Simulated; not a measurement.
# Li4Lu2, PBE0: a self-consistent calculation at fixed positions

Program: an electronic-structure code (development build), plane waves with its own PAW datasets. The cell is a known structure type with other elements put in, then strained and with its atoms displaced. It was generated, and needn't be a real material.

## Input

Lengths are in Å, energies in eV and positions fractional. Keys for the starting density, mixing and convergence are left out.

```yaml
crystal:
  lattice:
    - [0.004003, 4.306805, 4.322834]
    - [4.315584, 0.005587, 4.321251]
    - [4.336901, 4.326538, -0.01573]
  atoms:
    - { symbol: Li, position: [0.680368, 0.637642, 0.600874] }
    - { symbol: Li, position: [0.194301, 0.596126, 0.610294] }
    - { symbol: Li, position: [0.632582, 0.558168, 0.152006] }
    - { symbol: Li, position: [0.621203, 0.125575, 0.616365] }
    - { symbol: Lu, position: [0.01737, 0.060061, 0.92312] }
    - { symbol: Lu, position: [0.184254, 0.298374, 0.296122] }
kpoints:
  mp_grid: { grid: [2, 2, 2], shift: [0, 0, 0] }
magnetization:
  spin_polarized: false
scf:
  occupations: { method: fermi_dirac }
hamiltonian:
  pseudopotentials: { kind: paw }
  xc: pbe0
basis:
  ecutwfc: 420
```

## Result

The hybrid ran on the mesh above. Its free energy and density were then corrected to a 4×4×4 mesh, by adding the change that a PBE run showed between the two meshes.

- Free energy: -30277.1508 eV per cell, -5046.1918 eV per atom (its zero depends on the PAW datasets)
- Valence electrons: 62
- k-points at the start of the run: 8
- Spin: not polarised

Electrons near each atom are the smooth valence density's integral over a sphere (radii in Å: Li 1.40, Lu 1.40). The spheres may overlap, only waves up to 11 Å⁻¹ are summed, and the values aren't ionic charges.

| Atom | Electrons |
|---|---|
| Li 1 | 2.56 |
| Li 2 | 2.56 |
| Li 3 | 2.52 |
| Li 4 | 2.54 |
| Lu 5 | 22.63 |
| Lu 6 | 22.63 |

Long-wave Fourier components of the smooth valence density, as its integral over the cell times exp(-iG·r), in electrons:

| h k l | d, Å | Re | Im |
|---|---|---|---|
| 0 0 1 | 5.013 | 8.35 | -7.74 |
| 1 1 1 | 4.989 | 22.3 | 16.7 |
| 1 0 0 | 4.983 | 26.0 | -18.4 |
| 0 1 0 | 4.980 | 9.22 | -25.7 |
| 1 1 0 | 4.330 | -1.87 | -11.4 |
| 0 1 1 | 4.324 | 3.50 | 13.5 |
| 1 0 1 | 4.314 | -0.28 | 4.83 |
| 1 0 -1 | 3.066 | 27.4 | 1.21 |
| 1 1 2 | 3.063 | 30.5 | 0.41 |
| 0 1 -1 | 3.061 | 28.6 | -14.3 |
| 1 2 1 | 3.054 | 30.9 | -12.8 |
| 2 1 1 | 3.051 | 34.4 | 4.53 |
| 1 -1 0 | 3.045 | 29.5 | 15.7 |
| 1 1 -1 | 2.616 | 18.1 | -29.0 |

This state isn't known to be the ground state.
